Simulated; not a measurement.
# Mg2Sb2Sr, r2SCAN: a self-consistent calculation at fixed positions

Program: an electronic-structure code (development build), plane waves with its own PAW datasets. The cell is a slab in vacuum. It was generated, and needn't be a real material.

## Input

Lengths are in Å, energies in eV and positions fractional. Keys for the starting density, mixing and convergence are left out.

```yaml
crystal:
  lattice:
    - [4.670823, 0.0, 0.0]
    - [0.083286, 7.733779, 0.0]
    - [0.0, 0.0, 14.507655]
  atoms:
    - { symbol: Mg, position: [0.420233, 0.601851, 0.154689] }
    - { symbol: Mg, position: [0.913655, 0.361297, 0.237883] }
    - { symbol: Sb, position: [0.409873, 0.22858, 0.131405] }
    - { symbol: Sb, position: [0.914634, 0.745437, 0.221094] }
    - { symbol: Sr, position: [0.943015, 0.98126, 0.046204] }
kpoints:
  mp_grid: { grid: [4, 3, 1], shift: [0.5, 0.5, 0.0] }
magnetization:
  spin_polarized: false
scf:
  occupations: { method: fermi_dirac }
  lower_state_search: "off"
hamiltonian:
  pseudopotentials: { kind: paw }
  xc: r2scan
basis:
  ecutwfc: 500
```

## Result

- Free energy: -20407.0375 eV per cell, -4081.4075 eV per atom (its zero depends on the PAW datasets)
- Energy extrapolated to zero smearing: -20407.0345 eV per cell
- Valence electrons: 60
- k-points at the start of the run: 6
- Spin: not polarised

Electrons near each atom are the smooth valence density's integral over a sphere (radii in Å: Mg 1.40, Sb 1.40, Sr 1.40). The spheres may overlap, only waves up to 11 Å⁻¹ are summed, and the values aren't ionic charges.

| Atom | Electrons |
|---|---|
| Mg 1 | 8.89 |
| Mg 2 | 8.70 |
| Sb 3 | 13.17 |
| Sb 4 | 13.17 |
| Sr 5 | 8.00 |

Long-wave Fourier components of the smooth valence density, as its integral over the cell times exp(-iG·r), in electrons:

| h k l | d, Å | Re | Im |
|---|---|---|---|
| 0 0 1 | 14.508 | 27.9 | -45.9 |
| 0 1 0 | 7.734 | -3.56 | -0.41 |
| 0 0 2 | 7.254 | -19.3 | -33.3 |
| 0 1 1 | 6.825 | 5.59 | 4.93 |
| 0 1 -1 | 6.825 | 2.70 | -11.8 |
| 0 1 2 | 5.291 | 10.3 | -3.88 |
| 0 1 -2 | 5.291 | 17.8 | -7.22 |
| 0 0 3 | 4.836 | -21.5 | 3.54 |
| 1 0 0 | 4.671 | 6.16 | 2.26 |
| 1 0 1 | 4.446 | 0.38 | -8.20 |
| 1 0 -1 | 4.446 | -5.29 | 2.55 |
| 0 1 3 | 4.100 | 1.71 | -9.46 |
| 0 1 -3 | 4.100 | 19.0 | 9.67 |
| 1 1 0 | 4.017 | -1.21 | 11.7 |

This state isn't known to be the ground state.
